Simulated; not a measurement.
# YbS2Rb, r2SCAN: a self-consistent calculation at fixed positions

Program: an electronic-structure code (development build), plane waves with its own PAW datasets. The cell is a known structure type with other elements put in, then strained and with its atoms displaced. It was generated, and needn't be a real material.

## Input

Lengths are in Å, energies in eV and positions fractional. Keys for the starting density, mixing and convergence are left out.

```yaml
crystal:
  lattice:
    - [2.067189, 3.577835, -0.000469]
    - [-2.05754, 3.572264, -0.012973]
    - [-2.037077, 1.174197, 7.657971]
  atoms:
    - { symbol: Yb, position: [0.475653, 0.05818, 0.504481] }
    - { symbol: S, position: [0.25361, 0.54409, 0.677439] }
    - { symbol: S, position: [0.771566, 0.473132, 0.320912] }
    - { symbol: Rb, position: [0.021272, 0.981301, 0.014071] }
kpoints:
  mp_grid: { grid: [5, 5, 3], shift: [0.0, 0.5, 0.0] }
magnetization:
  spin_polarized: false
scf:
  occupations: { method: gaussian, width: 0.0461 }
  lower_state_search: standard
hamiltonian:
  pseudopotentials: { kind: paw }
  xc: r2scan
basis:
  ecutwfc: 500
```

## Result

- Free energy: -18902.5974 eV per cell, -4725.6493 eV per atom (its zero depends on the PAW datasets)
- Energy extrapolated to zero smearing: -18902.5934 eV per cell
- Valence electrons: 45
- k-points at the start of the run: 38
- Spin: not polarised

Electrons near each atom are the smooth valence density's integral over a sphere (radii in Å: Yb 1.40, S 1.32, Rb 1.40). The spheres may overlap, only waves up to 11 Å⁻¹ are summed, and the values aren't ionic charges.

| Atom | Electrons |
|---|---|
| Yb 1 | 21.98 |
| S 2 | 5.38 |
| S 3 | 5.36 |
| Rb 4 | 7.47 |

Long-wave Fourier components of the smooth valence density, as the integral over the cell of the density times exp(-iG·r), in electrons:

| h k l | d, Å | Re | Im |
|---|---|---|---|
| 0 0 1 | 7.666 | -19.3 | -0.08 |
| 0 0 2 | 3.833 | 19.0 | -2.03 |
| 1 0 0 | 3.536 | -12.2 | -3.42 |
| 1 1 0 | 3.535 | -11.2 | 3.53 |
| 0 1 1 | 3.523 | -9.83 | 6.91 |
| 0 1 0 | 3.415 | 14.8 | -5.38 |
| 1 0 -1 | 3.412 | 16.0 | 3.47 |
| 1 1 1 | 3.410 | 15.6 | -3.89 |
| 1 0 1 | 3.042 | 25.3 | 0.77 |
| 1 1 -1 | 3.041 | 24.9 | -3.35 |
| 0 1 2 | 3.022 | 23.5 | -7.14 |
| 0 1 -1 | 2.829 | -8.18 | 5.88 |
| 1 0 -2 | 2.819 | -8.06 | -3.47 |
| 1 1 2 | 2.817 | -8.28 | 3.09 |

This state isn't known to be the ground state.
